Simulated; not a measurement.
# TaAl3, a composed functional: a self-consistent calculation at fixed positions

Program: an electronic-structure code (development build), plane waves with its own PAW datasets. The cell is a slab in vacuum. It was generated, and needn't be a real material.

## Input

Lengths are in Å, energies in eV and positions fractional. Keys for the starting density, mixing and convergence are left out.

```yaml
crystal:
  lattice:
    - [3.743519, 0.0, 0.0]
    - [-0.163137, 3.668697, 0.0]
    - [0.0, 0.0, 19.11019872]
  atoms:
    - { symbol: Ta, position: [0.816645, 0.902596, 0.54638048] }
    - { symbol: Al, position: [0.286214, 0.390379, 0.55521132] }
    - { symbol: Al, position: [0.86975, 0.392334, 0.44478868] }
    - { symbol: Al, position: [0.361938, 0.914211, 0.44532891] }
kpoints:
  mp_grid: { grid: [5, 5, 1], shift: [0.0, 0.5, 0.0] }
magnetization:
  spin_polarized: false
scf:
  occupations: { method: fermi_dirac }
  lower_state_search: "off"
hamiltonian:
  pseudopotentials: { kind: paw }
  xc: { exchange: { pbe: 0.53, rpbe: 0.47 }, correlation: lyp }
efield:
  axis: 3
  dipole_correction: true
  amplitude: -0.1
basis:
  ecutwfc: 420
```

## Result

- Free energy: -11542.2261 eV per cell, -2885.5565 eV per atom (its zero depends on the PAW datasets)
- Energy extrapolated to zero smearing: -11542.2078 eV per cell
- Valence electrons: 22
- k-points at the start of the run: 13
- Spin: not polarised

Electrons near each atom are the smooth valence density's integral over a sphere (radii in Å: Ta 1.40, Al 1.40). The spheres may overlap, only waves up to 11 Å⁻¹ are summed, and the values aren't ionic charges.

| Atom | Electrons |
|---|---|
| Ta 1 | 11.39 |
| Al 2 | 2.50 |
| Al 3 | 2.36 |
| Al 4 | 2.36 |

Long-wave Fourier components of the smooth valence density, as its integral over the cell times exp(-iG·r), in electrons:

| h k l | d, Å | Re | Im |
|---|---|---|---|
| 0 0 1 | 19.110 | -20.4 | 2.70 |
| 0 0 2 | 9.555 | 16.0 | -5.03 |
| 0 0 3 | 6.370 | -10.4 | 6.66 |
| 0 0 4 | 4.777 | 5.00 | -7.42 |
| 0 0 5 | 3.822 | -0.76 | 7.28 |
| 1 0 0 | 3.740 | 3.14 | 6.34 |
| 1 0 1 | 3.670 | -4.75 | -5.21 |
| 1 0 -1 | 3.670 | -1.22 | -6.92 |
| 0 1 0 | 3.669 | 5.85 | 3.79 |
| 0 1 1 | 3.603 | -6.70 | -2.07 |
| 0 1 -1 | 3.603 | -4.46 | -5.19 |
| 1 0 2 | 3.483 | 5.82 | 3.67 |
| 1 0 -2 | 3.483 | -0.76 | 6.82 |
| 0 1 2 | 3.425 | 6.88 | 0.26 |

This state isn't known to be the ground state.
